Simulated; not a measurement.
# Se2MoCu, a composed functional: a self-consistent calculation at fixed positions

Program: an electronic-structure code (development build), plane waves with its own PAW datasets. The cell is a known structure type with other elements put in, then strained and with its atoms displaced. It was generated, and needn't be a real material.

## Input

Lengths are in Å, energies in eV and positions fractional. Keys for the starting density, mixing and convergence are left out.

```yaml
crystal:
  lattice:
    - [3.623347, -0.025578, 0.03197]
    - [-1.833825, 3.220743, -0.035988]
    - [-1.762904, 1.041538, 6.490429]
  atoms:
    - { symbol: Se, position: [0.217779, 0.680989, 0.81149] }
    - { symbol: Mo, position: [0.968176, 0.912141, 0.019995] }
    - { symbol: Cu, position: [0.115396, 0.871123, 0.385758] }
    - { symbol: Se, position: [0.686018, 0.204599, 0.163285] }
kpoints:
  mp_grid: { grid: [6, 6, 3], shift: [0.0, 0.5, 0.0] }
magnetization:
  spin_polarized: false
scf:
  occupations: { method: fermi_dirac }
  lower_state_search: "off"
hamiltonian:
  pseudopotentials: { kind: paw }
  xc:
    exchange: { pbe: { weight: 1.0, kappa: 0.645, mu: 0.1248 } }
    correlation: pbesol
basis:
  ecutwfc: 420
```

## Result

- Free energy: -22332.0830 eV per cell, -5583.0208 eV per atom (its zero depends on the PAW datasets)
- Energy extrapolated to zero smearing: -22332.0345 eV per cell
- Valence electrons: 65
- k-points at the start of the run: 54
- Spin: not polarised

Electrons near each atom are the smooth valence density's integral over a sphere (radii in Å: Se 1.40, Mo 1.40, Cu 1.40). The spheres may overlap, only waves up to 11 Å⁻¹ are summed, and the values aren't ionic charges.

| Atom | Electrons |
|---|---|
| Se 1 | 15.28 |
| Mo 2 | 13.41 |
| Cu 3 | 18.53 |
| Se 4 | 15.81 |

Long-wave Fourier components of the smooth valence density, as its integral over the cell times exp(-iG·r), in electrons:

| h k l | d, Å | Re | Im |
|---|---|---|---|
| 0 0 1 | 6.512 | 11.7 | -12.1 |
| 0 0 2 | 3.256 | -3.38 | 10.6 |
| 0 1 0 | 3.171 | 15.7 | 14.5 |
| 1 -1 -1 | 3.122 | 10.9 | 10.5 |
| 1 0 0 | 3.101 | 16.8 | -8.83 |
| 1 -1 0 | 3.037 | -13.6 | -16.1 |
| 0 1 1 | 3.036 | -11.7 | -20.0 |
| 1 0 -1 | 2.978 | -14.2 | 12.4 |
| 0 1 -1 | 2.696 | 8.24 | 7.92 |
| 1 0 1 | 2.650 | 8.65 | 6.78 |
| 1 -1 -2 | 2.635 | 7.24 | -6.02 |
| 1 -1 1 | 2.489 | -15.0 | 6.41 |
| 0 1 2 | 2.464 | -14.8 | 4.95 |
| 1 0 -2 | 2.435 | -15.6 | -10.1 |

This state isn't known to be the ground state.
